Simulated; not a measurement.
# Na2Au2O4, r2SCAN: a self-consistent calculation at fixed positions

Program: an electronic-structure code (development build), plane waves with its own PAW datasets. The cell matches entry 8101055 of the Crystallography Open Database, at 0.991 times its volume per atom.

## Input

Lengths are in Å, energies in eV and positions fractional. Keys for the starting density, mixing and convergence are left out.

```yaml
crystal:
  lattice:
    - [3.883585, 0.0, 0.0]
    - [1.941793, -5.668962, 0.0]
    - [0.0, 0.0, -5.667466]
  atoms:
    - { symbol: Na, position: [0.312, 0.376, 0.75] }
    - { symbol: Na, position: [0.688, 0.624, 0.25] }
    - { symbol: Au, position: [0.984, 0.032, 0.75] }
    - { symbol: Au, position: [0.016, 0.968, 0.25] }
    - { symbol: O, position: [0.118, 0.764, 0.0] }
    - { symbol: O, position: [0.882, 0.236, 0.5] }
    - { symbol: O, position: [0.882, 0.236, 0.0] }
    - { symbol: O, position: [0.118, 0.764, 0.5] }
kpoints:
  mp_grid: { grid: [5, 3, 3], shift: [0.5, 0.0, 0.5] }
magnetization:
  spin_polarized: false
scf:
  occupations: { method: cold, width: 0.0184 }
  lower_state_search: "off"
hamiltonian:
  pseudopotentials: { kind: paw }
  xc: r2scan
basis:
  ecutwfc: 500
```

## Result

- Free energy: -31572.6273 eV per cell, -3946.5784 eV per atom (its zero depends on the PAW datasets)
- Energy extrapolated to zero smearing: -31572.6273 eV per cell
- Valence electrons: 80
- k-points at the start of the run: 16
- Spin: not polarised

Electrons near each atom are the smooth valence density's integral over a sphere (radii in Å: Na 1.40, Au 1.40, O 0.95). The spheres may overlap, only waves up to 11 Å⁻¹ are summed, and the values aren't ionic charges.

| Atom | Electrons |
|---|---|
| Na 1 | 8.30 |
| Na 2 | 8.30 |
| Au 3 | 18.72 |
| Au 4 | 18.72 |
| O 5 | 5.76 |
| O 6 | 5.76 |
| O 7 | 5.76 |
| O 8 | 5.76 |

Long-wave Fourier components of the smooth valence density, as the integral over the cell of the density times exp(-iG·r), in electrons:

| h k l | d, Å | Re | Im |
|---|---|---|---|
| 0 1 0 | 5.669 | 22.4 | 0.00 |
| 0 1 1 | 4.008 | 16.0 | 0.00 |
| 0 1 -1 | 4.008 | -16.0 | 0.00 |
| 1 0 0 | 3.674 | 35.8 | 0.00 |
| 1 1 0 | 3.674 | 35.8 | 0.00 |
| 1 0 1 | 3.083 | 10.1 | 0.00 |
| 1 0 -1 | 3.083 | -10.1 | 0.00 |
| 1 1 1 | 3.083 | -10.1 | 0.00 |
| 1 1 -1 | 3.083 | 10.1 | 0.00 |
| 0 2 0 | 2.834 | 3.35 | 0.00 |
| 0 0 2 | 2.834 | -17.7 | 0.00 |
| 1 2 0 | 2.708 | 21.6 | 0.00 |
| 1 -1 0 | 2.708 | 21.6 | 0.00 |
| 0 2 1 | 2.535 | -4.59 | 0.00 |

This state isn't known to be the ground state.
